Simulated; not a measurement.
# Se6S, PBE: a self-consistent calculation at fixed positions

Program: an electronic-structure code (development build), plane waves with its own PAW datasets. The cell is a crystal's, with a point defect. It was generated, and needn't be a real material.

## Input

Lengths are in Å, energies in eV and positions fractional. Keys for the starting density, mixing and convergence are left out.

```yaml
crystal:
  lattice:
    - [2.218592, 3.920503, -5.164989]
    - [-2.217658, 3.93429, 0.010936]
    - [2.062522, 3.859049, 5.049297]
  atoms:
    - { symbol: Se, position: [0.457015, 0.759122, 0.77588] }
    - { symbol: Se, position: [0.944823, 0.786031, 0.265843] }
    - { symbol: Se, position: [0.159162, 0.23692, 0.810844] }
    - { symbol: Se, position: [0.643745, 0.257956, 0.320421] }
    - { symbol: Se, position: [0.382475, 0.008413, 0.379648] }
    - { symbol: Se, position: [0.889262, 0.984726, 0.878306] }
    - { symbol: S, position: [0.32099, 0.436358, 0.516008] }
kpoints:
  mp_grid: { grid: [3, 5, 3], shift: [0.5, 0.0, 0.0] }
magnetization:
  spin_polarized: false
scf:
  occupations: { method: fermi_dirac }
  lower_state_search: "off"
hamiltonian:
  pseudopotentials: { kind: paw }
  xc: pbe
total_charge: -1
basis:
  ecutwfc: 420
```

## Result

- Free energy: -33704.8814 eV per cell, -4814.9831 eV per atom (its zero depends on the PAW datasets)
- Energy extrapolated to zero smearing: -33704.8191 eV per cell
- Valence electrons: 103
- k-points at the start of the run: 23
- Spin: not polarised

Electrons near each atom are the smooth valence density's integral over a sphere (radii in Å: Se 1.40, S 1.32). The spheres may overlap, only waves up to 11 Å⁻¹ are summed, and the values aren't ionic charges.

| Atom | Electrons |
|---|---|
| Se 1 | 15.00 |
| Se 2 | 15.03 |
| Se 3 | 15.00 |
| Se 4 | 14.97 |
| Se 5 | 15.15 |
| Se 6 | 14.98 |
| S 7 | 5.49 |

Long-wave Fourier components of the smooth valence density, as its integral over the cell times exp(-iG·r), in electrons:

| h k l | d, Å | Re | Im |
|---|---|---|---|
| 1 0 0 | 6.167 | -3.17 | -4.54 |
| 0 0 1 | 5.975 | -4.75 | 0.82 |
| 1 0 -1 | 5.105 | 3.15 | 4.34 |
| 0 1 1 | 4.138 | 2.85 | 3.54 |
| 1 1 0 | 4.121 | 0.79 | 4.69 |
| 1 1 1 | 3.911 | 31.6 | -2.21 |
| 0 1 0 | 3.839 | 25.2 | -1.20 |
| 1 0 1 | 3.773 | 32.4 | 8.27 |
| 2 0 -1 | 3.142 | 1.69 | -0.60 |
| 2 1 0 | 3.124 | -26.4 | 47.2 |
| 1 -1 -1 | 3.100 | 57.1 | -2.88 |
| 0 1 2 | 3.086 | 5.04 | 16.2 |
| 2 0 0 | 3.083 | 12.1 | 15.7 |
| 1 0 -2 | 3.065 | -1.10 | -0.29 |

This state isn't known to be the ground state.
